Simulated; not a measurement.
# PLiS4Zn, PBE with spin-orbit coupling: a self-consistent calculation at fixed positions

Program: an electronic-structure code (development build), plane waves with its own PAW datasets. The cell is a known structure type with other elements put in, at an estimated volume, with no exact symmetry. It was generated, and needn't be a real material.

## Input

Lengths are in Å, energies in eV and positions fractional. Keys for the starting density, mixing and convergence are left out.

```yaml
crystal:
  lattice:
    - [0.09287766, 5.6143772, 0.19660344]
    - [5.67702996, 0.09287766, 0.06197569]
    - [2.83681389, 2.70091587, -4.2474339]
  atoms:
    - { symbol: P, position: [0.766691, 0.266921, 0.50906] }
    - { symbol: Li, position: [0.465818, 0.470851, 0.095092] }
    - { symbol: S, position: [0.426186, 0.886743, 0.708105] }
    - { symbol: S, position: [0.053978, 0.111913, 0.316249] }
    - { symbol: S, position: [0.873162, 0.327113, 0.696962] }
    - { symbol: S, position: [0.659007, 0.621422, 0.231298] }
    - { symbol: Zn, position: [0.011439, 0.030151, 0.009739] }
kpoints:
  mp_grid: { grid: [4, 4, 4], shift: [0.5, 0.5, 0.0] }
magnetization:
  noncollinear: true
  spin_orbit: true
scf:
  occupations: { method: gaussian, width: 0.0307 }
hamiltonian:
  pseudopotentials: { kind: paw_fr }
  xc: pbe
basis:
  ecutwfc: 420
```

## Result

- Free energy: -7887.4883 eV per cell, -1126.7840 eV per atom (its zero depends on the PAW datasets)
- Energy extrapolated to zero smearing: -7887.4883 eV per cell
- Valence electrons: 44
- k-points at the start of the run: 32
- Spin: spinor wavefunctions, with every site's spin moment under 0.01 μB

Electrons near each atom are the smooth valence density's integral over a sphere (radii in Å: P 1.39, Li 1.40, S 1.32, Zn 1.40). The spheres may overlap, only waves up to 11 Å⁻¹ are summed, and the values aren't ionic charges.

| Atom | Electrons |
|---|---|
| P 1 | 6.26 |
| Li 2 | 3.18 |
| S 3 | 5.22 |
| S 4 | 5.69 |
| S 5 | 6.15 |
| S 6 | 5.46 |
| Zn 7 | 11.52 |

Long-wave Fourier components of the smooth valence density, as the integral over the cell of the density times exp(-iG·r), in electrons:

| h k l | d, Å | Re | Im |
|---|---|---|---|
| 1 0 0 | 4.872 | 9.05 | 5.39 |
| 0 1 0 | 4.803 | 8.80 | -6.19 |
| 0 1 1 | 4.715 | 7.46 | 4.98 |
| 1 0 1 | 4.574 | 6.69 | -5.29 |
| 0 0 1 | 4.368 | 5.10 | -1.68 |
| 1 1 1 | 4.051 | 7.80 | -1.08 |
| 1 -1 0 | 3.925 | 8.93 | 3.59 |
| 1 1 0 | 3.071 | 12.3 | -12.2 |
| 1 -1 -1 | 2.971 | 13.1 | 11.3 |
| 1 1 2 | 2.879 | 8.51 | 3.53 |
| 1 -1 1 | 2.870 | 11.1 | -10.4 |
| 0 2 1 | 2.837 | 2.12 | -6.34 |
| 2 0 1 | 2.801 | 2.43 | -2.82 |
| 1 0 -1 | 2.660 | 5.16 | -1.34 |

This state isn't known to be the ground state.
